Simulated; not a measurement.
# Zr4Ga6, a composed functional: a self-consistent calculation at fixed positions

Program: an electronic-structure code (development build), plane waves with its own PAW datasets. The cell matches entry 1522711 of the Crystallography Open Database, at 1.006 times its volume per atom.

## Input

Lengths are in Å, energies in eV and positions fractional. Keys for the starting density, mixing and convergence are left out.

```yaml
crystal:
  lattice:
    - [0.0, 6.89013515, 2.75354947]
    - [4.73067512, 0.0, 2.75354947]
    - [4.73067512, 6.89013515, 0.0]
  atoms:
    - { symbol: Zr, position: [0.875, 0.125, 0.233] }
    - { symbol: Zr, position: [0.125, 0.875, 0.767] }
    - { symbol: Zr, position: [0.483, 0.017, 0.125] }
    - { symbol: Zr, position: [0.017, 0.483, 0.375] }
    - { symbol: Ga, position: [0.52, 0.52, 0.48] }
    - { symbol: Ga, position: [0.77, 0.77, 0.73] }
    - { symbol: Ga, position: [0.433, 0.567, 0.807] }
    - { symbol: Ga, position: [0.567, 0.433, 0.193] }
    - { symbol: Ga, position: [0.057, 0.443, 0.683] }
    - { symbol: Ga, position: [0.443, 0.057, 0.817] }
kpoints:
  mp_grid: { grid: [4, 4, 4], shift: [0.0, 0.5, 0.5] }
magnetization:
  spin_polarized: false
scf:
  occupations: { method: methfessel_paxton, width: 0.0455 }
  lower_state_search: "off"
hamiltonian:
  pseudopotentials: { kind: paw }
  xc: { exchange: r2scan, correlation: pbesol }
basis:
  ecutwfc: 500
```

## Result

- Free energy: -39585.3327 eV per cell, -3958.5333 eV per atom (its zero depends on the PAW datasets)
- Energy extrapolated to zero smearing: -39585.3328 eV per cell
- Valence electrons: 126
- k-points at the start of the run: 15
- Spin: not polarised

Electrons near each atom are the smooth valence density's integral over a sphere (radii in Å: Zr 1.40, Ga 1.40). The spheres may overlap, only waves up to 11 Å⁻¹ are summed, and the values aren't ionic charges.

| Atom | Electrons |
|---|---|
| Zr 1 | 9.94 |
| Zr 2 | 9.94 |
| Zr 3 | 9.94 |
| Zr 4 | 9.94 |
| Ga 5 | 12.41 |
| Ga 6 | 12.41 |
| Ga 7 | 12.48 |
| Ga 8 | 12.48 |
| Ga 9 | 12.48 |
| Ga 10 | 12.48 |

Long-wave Fourier components of the smooth valence density, as its integral over the cell times exp(-iG·r), in electrons:

| h k l | d, Å | Re | Im |
|---|---|---|---|
| 1 0 0 | 4.499 | -17.2 | 2.69 |
| 0 0 1 | 4.499 | -2.69 | 17.2 |
| 0 1 0 | 4.499 | -17.2 | 2.69 |
| 1 1 1 | 4.499 | -2.69 | -17.2 |
| 1 -1 0 | 3.900 | 3.78 | 0.00 |
| 1 1 2 | 3.900 | 3.78 | 0.00 |
| 2 0 2 | 3.445 | -13.5 | 0.00 |
| 2 0 1 | 3.305 | -6.71 | 3.00 |
| 1 -1 1 | 3.305 | -6.71 | -3.00 |
| 2 1 2 | 3.305 | 3.00 | 6.71 |
| 1 0 2 | 3.305 | 3.00 | -6.71 |
| 2 1 3 | 2.785 | -19.2 | 0.00 |
| 2 -1 1 | 2.785 | 19.2 | 0.00 |
| 1 -1 -1 | 2.684 | -3.58 | -8.72 |

This state isn't known to be the ground state.
